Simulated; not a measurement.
# Pt4Ge4, LDA with spin-orbit coupling: a self-consistent calculation at fixed positions

Program: an electronic-structure code (development build), plane waves with its own PAW datasets. The cell is a crystal's, with a point defect. It was generated, and needn't be a real material.

## Input

Lengths are in Å, energies in eV and positions fractional. Keys for the starting density, mixing and convergence are left out.

```yaml
crystal:
  lattice:
    - [5.723234, 0.000851, 0.053389]
    - [0.00055, 3.767658, -0.041453]
    - [0.056797, -0.068218, 6.128729]
  atoms:
    - { symbol: Pt, position: [0.95958, 0.252752, 0.186703] }
    - { symbol: Ge, position: [0.510195, 0.794366, 0.666225] }
    - { symbol: Pt, position: [0.516307, 0.161053, 0.318172] }
    - { symbol: Pt, position: [0.037631, 0.841971, 0.813904] }
    - { symbol: Ge, position: [0.186648, 0.311634, 0.593854] }
    - { symbol: Ge, position: [0.287613, 0.748862, 0.076126] }
    - { symbol: Pt, position: [0.679398, 0.218514, 0.931066] }
    - { symbol: Ge, position: [0.802783, 0.701787, 0.371876] }
kpoints:
  mp_grid: { grid: [3, 5, 3], shift: [0.0, 0.0, 0.0] }
magnetization:
  noncollinear: true
  spin_orbit: true
scf:
  occupations: { method: fermi_dirac, width: 0.1207 }
hamiltonian:
  pseudopotentials: { kind: paw_fr }
  xc: lda
basis:
  ecutwfc: 420
```

## Result

- Free energy: -65974.8451 eV per cell, -8246.8556 eV per atom (its zero depends on the PAW datasets)
- Energy extrapolated to zero smearing: -65974.7560 eV per cell
- Valence electrons: 128
- k-points at the start of the run: 23
- Spin: spinor wavefunctions, with every site's spin moment under 0.01 μB

Electrons near each atom are the smooth valence density's integral over a sphere (radii in Å: Pt 1.40, Ge 1.40). The spheres may overlap, only waves up to 11 Å⁻¹ are summed, and the values aren't ionic charges.

| Atom | Electrons |
|---|---|
| Pt 1 | 17.57 |
| Ge 2 | 13.18 |
| Pt 3 | 17.33 |
| Pt 4 | 17.31 |
| Ge 5 | 13.17 |
| Ge 6 | 13.26 |
| Pt 7 | 17.35 |
| Ge 8 | 13.55 |

Long-wave Fourier components of the smooth valence density, as its integral over the cell times exp(-iG·r), in electrons:

| h k l | d, Å | Re | Im |
|---|---|---|---|
| 0 0 1 | 6.127 | 5.79 | -4.71 |
| 1 0 0 | 5.723 | 1.55 | 4.95 |
| 1 0 1 | 4.221 | 17.8 | 3.18 |
| 1 0 -1 | 4.144 | -2.22 | 0.63 |
| 0 1 0 | 3.767 | 11.8 | -4.22 |
| 0 1 -1 | 3.241 | 21.1 | -5.63 |
| 0 1 1 | 3.178 | -9.49 | 2.11 |
| 1 1 0 | 3.147 | 1.41 | 2.24 |
| 1 -1 0 | 3.146 | -14.0 | 1.77 |
| 0 0 2 | 3.063 | -11.3 | 1.19 |
| 2 0 0 | 2.861 | 8.82 | -7.77 |
| 1 -1 1 | 2.832 | -26.6 | 4.89 |
| 1 1 -1 | 2.809 | 39.7 | -3.78 |
| 1 1 1 | 2.790 | 33.7 | 9.83 |

This state isn't known to be the ground state.
